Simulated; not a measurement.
# Cs2H6B6, a composed functional: a self-consistent calculation at fixed positions

Program: an electronic-structure code (development build), plane waves with its own PAW datasets. The cell is strained, with displaced atoms. It was generated, and needn't be a real material.

## Input

Lengths are in Å, energies in eV and positions fractional. Keys for the starting density, mixing and convergence are left out.

```yaml
crystal:
  lattice:
    - [0.133211, 4.762226, 4.717016]
    - [4.874873, 0.031378, 4.818848]
    - [4.875017, 4.864201, 0.031235]
  atoms:
    - { symbol: Cs, position: [0.225346, 0.271533, 0.236879] }
    - { symbol: Cs, position: [0.758938, 0.731315, 0.747162] }
    - { symbol: H, position: [0.772205, 0.244733, 0.217734] }
    - { symbol: H, position: [0.230039, 0.770564, 0.234659] }
    - { symbol: H, position: [0.240537, 0.756046, 0.76602] }
    - { symbol: H, position: [0.764228, 0.219585, 0.741317] }
    - { symbol: H, position: [0.245177, 0.238066, 0.756646] }
    - { symbol: H, position: [0.780425, 0.73884, 0.237951] }
    - { symbol: B, position: [0.86525, 0.136789, 0.138131] }
    - { symbol: B, position: [0.121894, 0.863496, 0.117688] }
    - { symbol: B, position: [0.095118, 0.900461, 0.873434] }
    - { symbol: B, position: [0.871499, 0.135536, 0.866336] }
    - { symbol: B, position: [0.131826, 0.101962, 0.878511] }
    - { symbol: B, position: [0.876563, 0.870445, 0.139516] }
kpoints:
  mp_grid: { grid: [4, 3, 3], shift: [0.0, 0.0, 0.5] }
magnetization:
  spin_polarized: false
scf:
  occupations: { method: fermi_dirac, width: 0.0902 }
  lower_state_search: "off"
hamiltonian:
  pseudopotentials: { kind: paw }
  xc:
    exchange: { pbe: { weight: 1.0, kappa: 1.285, mu: 0.2116 } }
    correlation: pbesol
basis:
  ecutwfc: 420
```

## Result

- Free energy: -12400.4654 eV per cell, -885.7475 eV per atom (its zero depends on the PAW datasets)
- Energy extrapolated to zero smearing: -12400.4654 eV per cell
- Valence electrons: 42
- k-points at the start of the run: 19
- Spin: not polarised

Electrons near each atom are the smooth valence density's integral over a sphere (radii in Å: Cs 1.40, H 0.66, B 1.15). The spheres may overlap, only waves up to 11 Å⁻¹ are summed, and the values aren't ionic charges.

| Atom | Electrons |
|---|---|
| Cs 1 | 6.70 |
| Cs 2 | 6.70 |
| H 3 | 1.06 |
| H 4 | 0.88 |
| H 5 | 0.78 |
| H 6 | 0.83 |
| H 7 | 0.80 |
| H 8 | 0.87 |
| B 9 | 3.73 |
| B 10 | 4.04 |
| B 11 | 4.13 |
| B 12 | 3.74 |
| B 13 | 3.94 |
| B 14 | 3.89 |

Long-wave Fourier components of the smooth valence density, as its integral over the cell times exp(-iG·r), in electrons:

| h k l | d, Å | Re | Im |
|---|---|---|---|
| 1 1 1 | 5.600 | 10.8 | 0.18 |
| 0 1 0 | 5.553 | 9.32 | -0.06 |
| 0 0 1 | 5.552 | 11.0 | -0.10 |
| 1 0 0 | 5.397 | 12.3 | 0.47 |
| 0 1 1 | 4.806 | -0.27 | 0.15 |
| 1 0 1 | 4.796 | -0.15 | -1.34 |
| 1 1 0 | 4.750 | -0.08 | -0.25 |
| 1 1 2 | 3.443 | 9.34 | 0.53 |
| 1 2 1 | 3.427 | 9.67 | 1.05 |
| 0 1 -1 | 3.401 | 9.09 | -0.81 |
| 2 1 1 | 3.349 | 9.41 | 1.21 |
| 1 -1 0 | 3.348 | 9.01 | -0.12 |
| 1 0 -1 | 3.332 | 8.99 | 0.08 |
| 1 2 2 | 2.936 | 1.28 | 0.61 |

This state isn't known to be the ground state.
